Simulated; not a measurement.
# As4Th2, r2SCAN: a self-consistent calculation at fixed positions

Program: an electronic-structure code (development build), plane waves with its own PAW datasets. The cell is strained, with displaced atoms. It was generated, and needn't be a real material.

## Input

Lengths are in Å, energies in eV and positions fractional. Keys for the starting density, mixing and convergence are left out.

```yaml
crystal:
  lattice:
    - [4.173135, 0.040794, 0.066515]
    - [0.040794, 4.119372, 0.115132]
    - [0.13959, 0.241619, 8.700279]
  atoms:
    - { symbol: As, position: [0.957375, 0.993383, 0.004343] }
    - { symbol: As, position: [0.474235, 0.395667, 0.974544] }
    - { symbol: As, position: [0.488774, 0.969476, 0.664979] }
    - { symbol: As, position: [0.963349, 0.393355, 0.353269] }
    - { symbol: Th, position: [0.56363, 0.992373, 0.24099] }
    - { symbol: Th, position: [0.9973, 0.43735, 0.706827] }
kpoints:
  mp_grid: { grid: [4, 5, 2], shift: [0.5, 0.5, 0.0] }
magnetization:
  spin_polarized: false
scf:
  occupations: { method: fermi_dirac, width: 0.0914 }
  lower_state_search: "off"
hamiltonian:
  pseudopotentials: { kind: paw }
  xc: r2scan
basis:
  ecutwfc: 500
```

## Result

- Free energy: -45952.3975 eV per cell, -7658.7329 eV per atom (its zero depends on the PAW datasets)
- Energy extrapolated to zero smearing: -45952.3593 eV per cell
- Valence electrons: 84
- k-points at the start of the run: 20
- Spin: not polarised

Electrons near each atom are the smooth valence density's integral over a sphere (radii in Å: As 1.40, Th 1.40). The spheres may overlap, only waves up to 11 Å⁻¹ are summed, and the values aren't ionic charges.

| Atom | Electrons |
|---|---|
| As 1 | 14.22 |
| As 2 | 14.11 |
| As 3 | 14.26 |
| As 4 | 14.29 |
| Th 5 | 8.68 |
| Th 6 | 8.53 |

Long-wave Fourier components of the smooth valence density, as its integral over the cell times exp(-iG·r), in electrons:

| h k l | d, Å | Re | Im |
|---|---|---|---|
| 0 0 1 | 8.687 | 10.1 | 2.40 |
| 0 0 2 | 4.343 | 2.08 | -0.01 |
| 1 0 0 | 4.171 | -0.05 | 5.82 |
| 0 1 0 | 4.114 | 5.36 | -14.1 |
| 1 0 1 | 3.807 | 2.53 | -10.3 |
| 0 1 1 | 3.800 | -0.29 | 2.05 |
| 1 0 -1 | 3.715 | -8.08 | 10.8 |
| 0 1 -1 | 3.641 | 8.00 | -7.55 |
| 0 1 2 | 3.073 | 8.08 | -21.8 |
| 1 0 2 | 3.056 | 0.72 | 12.6 |
| 1 0 -2 | 2.963 | 4.57 | -13.8 |
| 1 1 0 | 2.956 | -6.27 | -0.24 |
| 0 1 -2 | 2.908 | -9.69 | 14.3 |
| 1 -1 0 | 2.902 | -6.84 | 5.79 |

This state isn't known to be the ground state.
